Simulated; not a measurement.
# Te4Ni6, PBE: a self-consistent calculation at fixed positions

Program: an electronic-structure code (development build), plane waves with its own PAW datasets. The cell is a known structure type with other elements put in, at an estimated volume. It was generated, and needn't be a real material.

## Input

Lengths are in Å, energies in eV and positions fractional. Keys for the starting density, mixing and convergence are left out.

```yaml
crystal:
  lattice:
    - [-7.414086, 0.0, 0.0]
    - [0.0, 0.0, 3.5625]
    - [0.0, 5.996603, 1.78125]
  atoms:
    - { symbol: Te, position: [0.75, 0.254, 0.492] }
    - { symbol: Te, position: [0.25, 0.746, 0.508] }
    - { symbol: Ni, position: [0.9392, 0.6602, 0.6796] }
    - { symbol: Ni, position: [0.0608, 0.3398, 0.3204] }
    - { symbol: Ni, position: [0.4392, 0.3398, 0.3204] }
    - { symbol: Ni, position: [0.5608, 0.6602, 0.6796] }
    - { symbol: Te, position: [0.0, 0.0, 0.0] }
    - { symbol: Te, position: [0.5, 0.0, 0.0] }
    - { symbol: Ni, position: [0.75, 0.4663, 0.0674] }
    - { symbol: Ni, position: [0.25, 0.5337, 0.9326] }
kpoints:
  mp_grid: { grid: [3, 5, 3], shift: [0.0, 0.5, 0.5] }
magnetization:
  spin_polarized: false
scf:
  occupations: { method: fermi_dirac }
  lower_state_search: "off"
hamiltonian:
  pseudopotentials: { kind: paw }
  xc: pbe
basis:
  ecutwfc: 420
```

## Result

- Free energy: -62958.8940 eV per cell, -6295.8894 eV per atom (its zero depends on the PAW datasets)
- Energy extrapolated to zero smearing: -62958.7909 eV per cell
- Valence electrons: 172
- k-points at the start of the run: 16
- Spin: not polarised

Electrons near each atom are the smooth valence density's integral over a sphere (radii in Å: Te 1.40, Ni 1.38). The spheres may overlap, only waves up to 11 Å⁻¹ are summed, and the values aren't ionic charges.

| Atom | Electrons |
|---|---|
| Te 1 | 14.41 |
| Te 2 | 14.41 |
| Ni 3 | 17.79 |
| Ni 4 | 17.79 |
| Ni 5 | 17.79 |
| Ni 6 | 17.79 |
| Te 7 | 14.33 |
| Te 8 | 14.33 |
| Ni 9 | 17.82 |
| Ni 10 | 17.82 |

Long-wave Fourier components of the smooth valence density, as the integral over the cell of the density times exp(-iG·r), in electrons:

| h k l | d, Å | Re | Im |
|---|---|---|---|
| 0 0 1 | 5.997 | 1.93 | 0.00 |
| 1 0 1 | 4.662 | -7.12 | 0.00 |
| 1 0 -1 | 4.662 | 7.12 | 0.00 |
| 2 0 0 | 3.707 | 13.2 | 0.00 |
| 0 1 0 | 3.415 | -38.8 | 0.00 |
| 0 1 1 | 3.415 | -38.8 | 0.00 |
| 2 0 1 | 3.153 | -3.79 | 0.00 |
| 2 0 -1 | 3.153 | -3.79 | 0.00 |
| 1 1 0 | 3.102 | 7.59 | 0.00 |
| 1 1 1 | 3.102 | -7.59 | 0.00 |
| 1 -1 0 | 3.102 | -7.59 | 0.00 |
| 1 -1 -1 | 3.102 | 7.59 | 0.00 |
| 0 0 2 | 2.998 | 20.7 | 0.00 |
| 1 0 2 | 2.780 | 33.1 | 0.00 |

This state isn't known to be the ground state. Spin polarisation was switched off, and a magnetic state may lie much lower.
